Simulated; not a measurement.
# Ni2In3, r2SCAN with spin-orbit coupling: a self-consistent calculation at fixed positions

Program: an electronic-structure code (development build), plane waves with its own PAW datasets. The cell is a known structure type with other elements put in, at an estimated volume. It was generated, and needn't be a real material.

## Input

Lengths are in Å, energies in eV and positions fractional. Keys for the starting density, mixing and convergence are left out.

```yaml
crystal:
  lattice:
    - [2.206281, 3.821388, 0.0]
    - [-2.206281, 3.821388, 0.0]
    - [0.0, 0.0, 5.327761]
  atoms:
    - { symbol: Ni, position: [0.3333, 0.3334, 0.138] }
    - { symbol: Ni, position: [0.6667, 0.6666, 0.862] }
    - { symbol: In, position: [0.0, 0.0, 0.0] }
    - { symbol: In, position: [0.3333, 0.3334, 0.625] }
    - { symbol: In, position: [0.6667, 0.6666, 0.375] }
kpoints:
  mp_grid: { grid: [5, 5, 4], shift: [0.0, 0.0, 0.5] }
magnetization:
  noncollinear: true
  spin_orbit: true
scf:
  occupations: { method: fermi_dirac, width: 0.0205 }
hamiltonian:
  pseudopotentials: { kind: paw_fr }
  xc: r2scan
basis:
  ecutwfc: 500
```

## Result

- Free energy: -28495.0636 eV per cell, -5699.0127 eV per atom (its zero depends on the PAW datasets)
- Energy extrapolated to zero smearing: -28495.0616 eV per cell
- Valence electrons: 75
- k-points at the start of the run: 30
- Spin: spinor wavefunctions, with every site's spin moment under 0.01 μB

Electrons near each atom are the smooth valence density's integral over a sphere (radii in Å: Ni 1.38, In 1.40). The spheres may overlap, only waves up to 11 Å⁻¹ are summed, and the values aren't ionic charges.

| Atom | Electrons |
|---|---|
| Ni 1 | 17.65 |
| Ni 2 | 17.65 |
| In 3 | 11.58 |
| In 4 | 11.53 |
| In 5 | 11.53 |

Long-wave Fourier components of the smooth valence density, as its integral over the cell times exp(-iG·r), in electrons:

| h k l | d, Å | Re | Im |
|---|---|---|---|
| 0 0 1 | 5.328 | 16.8 | 0.00 |
| 0 1 0 | 3.821 | -15.1 | 0.00 |
| 1 0 0 | 3.821 | -15.1 | 0.00 |
| 1 1 0 | 3.821 | -15.1 | 0.00 |
| 0 1 1 | 3.105 | -4.52 | 0.00 |
| 0 1 -1 | 3.105 | 13.2 | 0.00 |
| 1 0 1 | 3.105 | -4.52 | 0.00 |
| 1 0 -1 | 3.105 | 13.2 | 0.00 |
| 1 1 1 | 3.105 | 13.2 | 0.00 |
| 1 1 -1 | 3.105 | -4.52 | 0.00 |
| 0 0 2 | 2.664 | 2.60 | 0.00 |
| 1 2 0 | 2.206 | 38.9 | 0.00 |
| 1 -1 0 | 2.206 | 38.9 | 0.00 |
| 2 1 0 | 2.206 | 38.9 | 0.00 |

This state isn't known to be the ground state.
